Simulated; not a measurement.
# Na2B2Ru2, r2SCAN: a self-consistent calculation at fixed positions

Program: an electronic-structure code (development build), plane waves with its own PAW datasets. The cell is a known structure type with other elements put in, then strained and with its atoms displaced. It was generated, and needn't be a real material.

## Input

Lengths are in Å, energies in eV and positions fractional. Keys for the starting density, mixing and convergence are left out.

```yaml
crystal:
  lattice:
    - [-2.139958, 3.090114, 3.347855]
    - [4.326728, 0.040131, -0.011083]
    - [2.205645, 3.222313, -3.436342]
  atoms:
    - { symbol: Na, position: [0.603089, 0.595181, 0.404765] }
    - { symbol: Na, position: [0.197369, 0.729839, 0.768009] }
    - { symbol: B, position: [0.650608, 0.321685, 0.979613] }
    - { symbol: B, position: [0.990965, 0.337944, 0.344129] }
    - { symbol: Ru, position: [0.223708, 0.990892, 0.220851] }
    - { symbol: Ru, position: [0.789202, 0.983599, 0.796388] }
kpoints:
  mp_grid: { grid: [4, 5, 4], shift: [0.5, 0.5, 0.0] }
magnetization:
  spin_polarized: false
scf:
  occupations: { method: fermi_dirac }
  lower_state_search: "off"
hamiltonian:
  pseudopotentials: { kind: paw }
  xc: r2scan
basis:
  ecutwfc: 500
```

## Result

- Free energy: -15066.1949 eV per cell, -2511.0325 eV per atom (its zero depends on the PAW datasets)
- Energy extrapolated to zero smearing: -15066.1070 eV per cell
- Valence electrons: 56
- k-points at the start of the run: 40
- Spin: not polarised

Electrons near each atom are the smooth valence density's integral over a sphere (radii in Å: Na 1.40, B 1.15, Ru 1.40). The spheres may overlap, only waves up to 11 Å⁻¹ are summed, and the values aren't ionic charges.

| Atom | Electrons |
|---|---|
| Na 1 | 8.51 |
| Na 2 | 8.58 |
| B 3 | 2.40 |
| B 4 | 2.34 |
| Ru 5 | 14.96 |
| Ru 6 | 14.96 |

Long-wave Fourier components of the smooth valence density, as its integral over the cell times exp(-iG·r), in electrons:

| h k l | d, Å | Re | Im |
|---|---|---|---|
| 0 0 1 | 4.681 | 1.44 | 1.53 |
| 1 0 0 | 4.554 | 2.40 | -1.04 |
| 1 -1 -1 | 3.654 | 12.9 | 6.59 |
| 0 1 0 | 3.637 | 13.9 | 9.92 |
| 0 1 1 | 3.601 | 3.59 | -0.03 |
| 1 -1 0 | 3.536 | 3.38 | -2.49 |
| 1 0 -1 | 3.385 | 15.6 | -6.71 |
| 1 0 1 | 3.155 | -6.40 | 2.63 |
| 1 -1 -2 | 2.491 | 11.6 | -3.72 |
| 0 1 -1 | 2.459 | 12.5 | -4.29 |
| 1 1 0 | 2.443 | 10.6 | -3.52 |
| 2 -1 -1 | 2.432 | 10.0 | -3.27 |
| 0 1 2 | 2.426 | -18.7 | -10.0 |
| 1 1 1 | 2.385 | -20.1 | 10.3 |

This state isn't known to be the ground state.
